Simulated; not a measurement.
# NTm, r2SCAN: a self-consistent calculation at fixed positions

Program: an electronic-structure code (development build), plane waves with its own PAW datasets. The cell is a known structure type with other elements put in, then strained and with its atoms displaced. It was generated, and needn't be a real material.

## Input

Lengths are in Å, energies in eV and positions fractional. Keys for the starting density, mixing and convergence are left out.

```yaml
crystal:
  lattice:
    - [0.132137, 2.465088, 2.398305]
    - [2.477933, 0.094944, 2.435498]
    - [2.485093, 2.509442, 0.087784]
  atoms:
    - { symbol: "N", position: [0.442129, 0.492149, 0.51235] }
    - { symbol: Tm, position: [0.99598, 0.029396, 0.958231] }
kpoints:
  mp_grid: { grid: [7, 6, 6], shift: [0.0, 0.0, 0.5] }
magnetization:
  spin_polarized: true
scf:
  occupations: { method: methfessel_paxton, width: 0.0206 }
hamiltonian:
  pseudopotentials: { kind: paw }
  xc: r2scan
basis:
  ecutwfc: 500
```

## Result

- Free energy: -13311.2023 eV per cell, -6655.6011 eV per atom (its zero depends on the PAW datasets)
- Energy extrapolated to zero smearing: -13311.2023 eV per cell
- Valence electrons: 28
- k-points at the start of the run: 126
- Spin: collinear
- Total spin moment of the cell: about 2.0 μB

Electrons near each atom are the smooth valence density's integral over a sphere (radii in Å: N 1.02, Tm 1.40). The spheres may overlap, only waves up to 11 Å⁻¹ are summed, and the values aren't ionic charges. The spin moments are the program's own, from other spheres that don't overlap.

| Atom | Electrons | Spin moment, μB |
|---|---|---|
| N 1 | 4.91 | 0.04 |
| Tm 2 | 20.96 | 1.92 |

Long-wave Fourier components of the smooth valence density, as its integral over the cell times exp(-iG·r), in electrons:

| h k l | d, Å | Re | Im |
|---|---|---|---|
| 1 1 1 | 2.902 | 12.0 | 0.43 |
| 0 0 1 | 2.763 | 11.1 | 4.12 |
| 0 1 0 | 2.756 | 11.3 | -2.89 |
| 1 0 0 | 2.699 | 11.6 | -0.78 |
| 1 0 1 | 2.436 | 15.8 | 4.68 |
| 0 1 1 | 2.410 | 16.3 | 0.97 |
| 1 1 0 | 2.370 | 15.6 | -0.96 |
| 1 1 2 | 1.764 | 10.8 | 3.96 |
| 1 2 1 | 1.735 | 11.1 | -0.22 |
| 2 1 1 | 1.715 | 10.6 | 2.18 |
| 0 1 -1 | 1.683 | 9.84 | -3.87 |
| 1 -1 0 | 1.667 | 10.4 | 2.35 |
| 1 0 -1 | 1.648 | 10.1 | -1.57 |
| 2 1 2 | 1.503 | 6.68 | 2.52 |

This state isn't known to be the ground state. An open f shell has many self-consistent states, and a run often ends in a higher one.
